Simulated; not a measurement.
# Cl2, PBE: a self-consistent calculation at fixed positions

Program: an electronic-structure code (development build), plane waves with its own PAW datasets. The system is an isolated atom, molecule or cluster in a periodic box.

## Input

Lengths are in Å, energies in eV and positions fractional. Keys for the starting density, mixing and convergence are left out.

```yaml
crystal:
  lattice:
    - [10.222371, 0.0, 0.0]
    - [0.0, 8.279176, 0.0]
    - [0.0, 0.0, 9.026009]
  atoms:
    - { symbol: Cl, position: [0.810881, 0.231162, 0.153724] }
    - { symbol: Cl, position: [0.737462, 0.356759, 0.288501] }
kpoints:
  mp_grid: { grid: [1, 1, 1], shift: [0.0, 0.0, 0.0] }
magnetization:
  spin_polarized: false
scf:
  occupations: { method: fermi_dirac }
  lower_state_search: "off"
hamiltonian:
  pseudopotentials: { kind: paw }
  xc: pbe
basis:
  ecutwfc: 420
```

## Result

- Free energy: -2158.1079 eV per cell, -1079.0540 eV per atom (its zero depends on the PAW datasets)
- Energy extrapolated to zero smearing: -2158.1079 eV per cell
- Valence electrons: 14
- k-points at the start of the run: 1
- Spin: not polarised

Electrons near each atom are the smooth valence density's integral over a sphere (radii in Å: Cl 1.28). The spheres may overlap, only waves up to 11 Å⁻¹ are summed, and the values aren't ionic charges.

| Atom | Electrons |
|---|---|
| Cl 1 | 6.63 |
| Cl 2 | 6.63 |

Long-wave Fourier components of the smooth valence density, as its integral over the cell times exp(-iG·r), in electrons:

| h k l | d, Å | Re | Im |
|---|---|---|---|
| 1 0 0 | 10.222 | 1.93 | 12.6 |
| 0 0 1 | 9.026 | 2.13 | -11.6 |
| 0 1 0 | 8.279 | -3.20 | -11.3 |
| 1 0 1 | 6.766 | 11.8 | 0.35 |
| 1 0 -1 | 6.766 | -9.12 | 3.16 |
| 1 1 0 | 6.434 | 10.7 | -4.87 |
| 1 -1 0 | 6.434 | -9.62 | -1.20 |
| 0 1 1 | 6.101 | -8.02 | 0.76 |
| 0 1 -1 | 6.101 | 10.5 | -5.15 |
| 1 1 1 | 5.239 | -2.24 | -8.90 |
| 1 1 -1 | 5.239 | 6.06 | 8.68 |
| 1 -1 1 | 5.239 | -3.23 | 10.2 |
| 1 -1 -1 | 5.239 | -0.32 | -5.50 |
| 2 0 0 | 5.111 | -9.28 | 2.91 |

This state isn't known to be the ground state.
